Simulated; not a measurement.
# Ge2Fe6C2, a composed functional: a self-consistent calculation at fixed positions

Program: an electronic-structure code (development build), plane waves with its own PAW datasets. The cell is a known structure type with other elements put in, at an estimated volume. It was generated, and needn't be a real material.

## Input

Lengths are in Å, energies in eV and positions fractional. Keys for the starting density, mixing and convergence are left out.

```yaml
crystal:
  lattice:
    - [0.0, 5.20161, 0.0]
    - [5.20161, 0.0, 0.0]
    - [2.600805, 2.600805, -3.900241]
  atoms:
    - { symbol: Ge, position: [0.75, 0.25, 0.5] }
    - { symbol: Ge, position: [0.25, 0.75, 0.5] }
    - { symbol: Fe, position: [0.7, 0.2, 0.0] }
    - { symbol: Fe, position: [0.2, 0.3, 0.0] }
    - { symbol: Fe, position: [0.3, 0.8, 0.0] }
    - { symbol: Fe, position: [0.8, 0.7, 0.0] }
    - { symbol: C, position: [0.0, 0.0, 0.0] }
    - { symbol: C, position: [0.5, 0.5, 0.0] }
    - { symbol: Fe, position: [0.25, 0.25, 0.5] }
    - { symbol: Fe, position: [0.75, 0.75, 0.5] }
kpoints:
  mp_grid: { grid: [3, 3, 3], shift: [0, 0, 0] }
magnetization:
  spin_polarized: false
scf:
  occupations: { method: cold, width: 0.0132 }
hamiltonian:
  pseudopotentials: { kind: paw }
  xc:
    exchange: pbe
    correlation: pbe
    exx: { coeff: 0.303, omega: 0.21 }
basis:
  ecutwfc: 420
```

## Result

The hybrid ran on the mesh above. Its free energy and density were then corrected to a 4×4×5 mesh, by adding the change that a PBE run showed between the two meshes.

- Free energy: -35956.4198 eV per cell, -3595.6420 eV per atom (its zero depends on the PAW datasets)
- Valence electrons: 132
- k-points at the start of the run: 6
- Spin: not polarised

Electrons near each atom are the smooth valence density's integral over a sphere (radii in Å: Ge 1.40, Fe 1.40, C 1.06). The spheres may overlap, only waves up to 11 Å⁻¹ are summed, and the values aren't ionic charges.

| Atom | Electrons |
|---|---|
| Ge 1 | 13.19 |
| Ge 2 | 13.19 |
| Fe 3 | 16.61 |
| Fe 4 | 16.61 |
| Fe 5 | 16.61 |
| Fe 6 | 16.61 |
| C 7 | 4.32 |
| C 8 | 4.32 |
| Fe 9 | 16.42 |
| Fe 10 | 16.42 |

Long-wave Fourier components of the smooth valence density, as the integral over the cell of the density times exp(-iG·r), in electrons:

| h k l | d, Å | Re | Im |
|---|---|---|---|
| 0 0 1 | 3.900 | 9.79 | 0.00 |
| 1 1 1 | 3.678 | 4.71 | 0.00 |
| 1 -1 0 | 3.678 | 4.71 | 0.00 |
| 1 1 0 | 2.676 | -3.50 | 0.00 |
| 1 1 2 | 2.676 | -3.51 | 0.00 |
| 1 -1 1 | 2.676 | -3.50 | 0.00 |
| 1 -1 -1 | 2.676 | -3.50 | 0.00 |
| 0 2 1 | 2.601 | 8.55 | 0.00 |
| 2 0 1 | 2.601 | 8.55 | 0.00 |
| 1 2 1 | 2.229 | 20.8 | 0.00 |
| 1 2 2 | 2.229 | 20.8 | 0.00 |
| 1 -2 0 | 2.229 | -20.8 | 0.00 |
| 1 -2 -1 | 2.229 | -20.8 | 0.00 |
| 2 1 1 | 2.229 | -20.8 | 0.00 |

This state isn't known to be the ground state. Spin polarisation was switched off, and a magnetic state may lie much lower.
